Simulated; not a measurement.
# Mn2W2O8, r2SCAN: a self-consistent calculation at fixed positions

Program: an electronic-structure code (development build), plane waves with its own PAW datasets. The cell is disordered. It was generated, and needn't be a real material.

## Input

Lengths are in Å, energies in eV and positions fractional. Keys for the starting density, mixing and convergence are left out.

```yaml
crystal:
  lattice:
    - [4.421027, 0.564637, 0.149202]
    - [0.346547, 5.442785, 0.016966]
    - [0.152035, 0.979529, 6.349741]
  atoms:
    - { symbol: Mn, position: [0.599627, 0.412215, 0.067052] }
    - { symbol: Mn, position: [0.404045, 0.036842, 0.874964] }
    - { symbol: W, position: [0.365587, 0.575843, 0.485226] }
    - { symbol: W, position: [0.848312, 0.055779, 0.506827] }
    - { symbol: O, position: [0.164954, 0.720402, 0.100151] }
    - { symbol: O, position: [0.010328, 0.080442, 0.128678] }
    - { symbol: O, position: [0.931784, 0.908796, 0.88869] }
    - { symbol: O, position: [0.100797, 0.454557, 0.964981] }
    - { symbol: O, position: [0.905086, 0.495048, 0.717192] }
    - { symbol: O, position: [0.161269, 0.315943, 0.259315] }
    - { symbol: O, position: [0.420459, 0.005323, 0.295274] }
    - { symbol: O, position: [0.759273, 0.845343, 0.156432] }
kpoints:
  mp_grid: { grid: [4, 4, 3], shift: [0.5, 0.0, 0.0] }
magnetization:
  spin_polarized: false
scf:
  occupations: { method: fermi_dirac }
  lower_state_search: "off"
hamiltonian:
  pseudopotentials: { kind: paw }
  xc: r2scan
basis:
  ecutwfc: 500
```

## Result

- Free energy: -33108.9637 eV per cell, -2759.0803 eV per atom (its zero depends on the PAW datasets)
- Energy extrapolated to zero smearing: -33108.6865 eV per cell
- Valence electrons: 106
- k-points at the start of the run: 24
- Spin: not polarised

Electrons near each atom are the smooth valence density's integral over a sphere (radii in Å: Mn 1.40, W 1.40, O 0.95). The spheres may overlap, only waves up to 11 Å⁻¹ are summed, and the values aren't ionic charges.

| Atom | Electrons |
|---|---|
| Mn 1 | 13.89 |
| Mn 2 | 13.86 |
| W 3 | 11.65 |
| W 4 | 11.66 |
| O 5 | 5.41 |
| O 6 | 5.43 |
| O 7 | 5.44 |
| O 8 | 5.37 |
| O 9 | 5.36 |
| O 10 | 5.44 |
| O 11 | 5.41 |
| O 12 | 5.38 |

Long-wave Fourier components of the smooth valence density, as the integral over the cell of the density times exp(-iG·r), in electrons:

| h k l | d, Å | Re | Im |
|---|---|---|---|
| 0 0 1 | 6.340 | 16.6 | -9.07 |
| 0 1 0 | 5.298 | 6.05 | -5.31 |
| 0 1 1 | 4.392 | -0.98 | -0.43 |
| 1 0 0 | 4.374 | -1.60 | -3.48 |
| 0 1 -1 | 3.803 | 2.07 | -5.49 |
| 1 1 0 | 3.718 | 5.08 | 6.78 |
| 1 0 1 | 3.683 | -3.56 | 1.03 |
| 1 0 -1 | 3.523 | 0.42 | -2.75 |
| 1 1 1 | 3.427 | -6.24 | -11.8 |
| 0 0 2 | 3.170 | 13.8 | -1.85 |
| 1 -1 0 | 3.109 | 0.78 | 1.11 |
| 1 1 -1 | 3.025 | -8.71 | 5.45 |
| 0 1 2 | 2.913 | -6.23 | 15.6 |
| 1 -1 -1 | 2.850 | -8.18 | -11.4 |

This state isn't known to be the ground state. Spin polarisation was switched off, and a magnetic state may lie much lower.
